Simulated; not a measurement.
# Pt4CeCd, LDA: a self-consistent calculation at fixed positions

Program: an electronic-structure code (development build), plane waves with its own PAW datasets. The cell is a known structure type with other elements put in, then strained and with its atoms displaced. It was generated, and needn't be a real material.

## Input

Lengths are in Å, energies in eV and positions fractional. Keys for the starting density, mixing and convergence are left out.

```yaml
crystal:
  lattice:
    - [-0.050053, 3.682233, 3.747348]
    - [3.612317, 0.040587, 3.656708]
    - [3.653953, 3.63323, -0.001049]
  atoms:
    - { symbol: Pt, position: [0.639753, 0.642178, 0.629394] }
    - { symbol: Pt, position: [0.142551, 0.645441, 0.576519] }
    - { symbol: Pt, position: [0.613877, 0.617118, 0.10943] }
    - { symbol: Pt, position: [0.59415, 0.140933, 0.645811] }
    - { symbol: Ce, position: [0.191205, 0.263209, 0.245329] }
    - { symbol: Cd, position: [0.982696, 0.003363, 0.98969] }
kpoints:
  mp_grid: { grid: [4, 4, 4], shift: [0.5, 0.0, 0.5] }
magnetization:
  spin_polarized: false
scf:
  occupations: { method: fermi_dirac }
  lower_state_search: "off"
hamiltonian:
  pseudopotentials: { kind: paw }
  xc: lda
basis:
  ecutwfc: 420
```

## Result

- Free energy: -63498.7725 eV per cell, -10583.1287 eV per atom (its zero depends on the PAW datasets)
- Energy extrapolated to zero smearing: -63498.6994 eV per cell
- Valence electrons: 104
- k-points at the start of the run: 32
- Spin: not polarised

Electrons near each atom are the smooth valence density's integral over a sphere (radii in Å: Pt 1.40, Ce 1.40, Cd 1.40). The spheres may overlap, only waves up to 11 Å⁻¹ are summed, and the values aren't ionic charges.

| Atom | Electrons |
|---|---|
| Pt 1 | 17.49 |
| Pt 2 | 17.44 |
| Pt 3 | 17.52 |
| Pt 4 | 17.46 |
| Ce 5 | 9.54 |
| Cd 6 | 18.91 |

Long-wave Fourier components of the smooth valence density, as its integral over the cell times exp(-iG·r), in electrons:

| h k l | d, Å | Re | Im |
|---|---|---|---|
| 1 0 0 | 4.305 | -3.48 | 11.7 |
| 0 0 1 | 4.229 | -3.20 | 12.4 |
| 1 1 1 | 4.228 | -1.26 | -14.8 |
| 0 1 0 | 4.167 | -3.02 | 12.7 |
| 1 1 0 | 3.701 | 9.97 | -0.52 |
| 0 1 1 | 3.657 | 10.5 | 0.82 |
| 1 0 1 | 3.637 | 3.95 | -0.10 |
| 1 0 -1 | 2.634 | 15.7 | 8.23 |
| 2 1 1 | 2.626 | 14.3 | 12.9 |
| 1 -1 0 | 2.581 | 15.2 | 0.47 |
| 1 1 2 | 2.576 | 14.7 | 4.99 |
| 1 2 1 | 2.570 | 15.2 | 8.50 |
| 0 1 -1 | 2.563 | 14.2 | -5.82 |
| 2 1 0 | 2.257 | 23.5 | 10.4 |

This state isn't known to be the ground state.
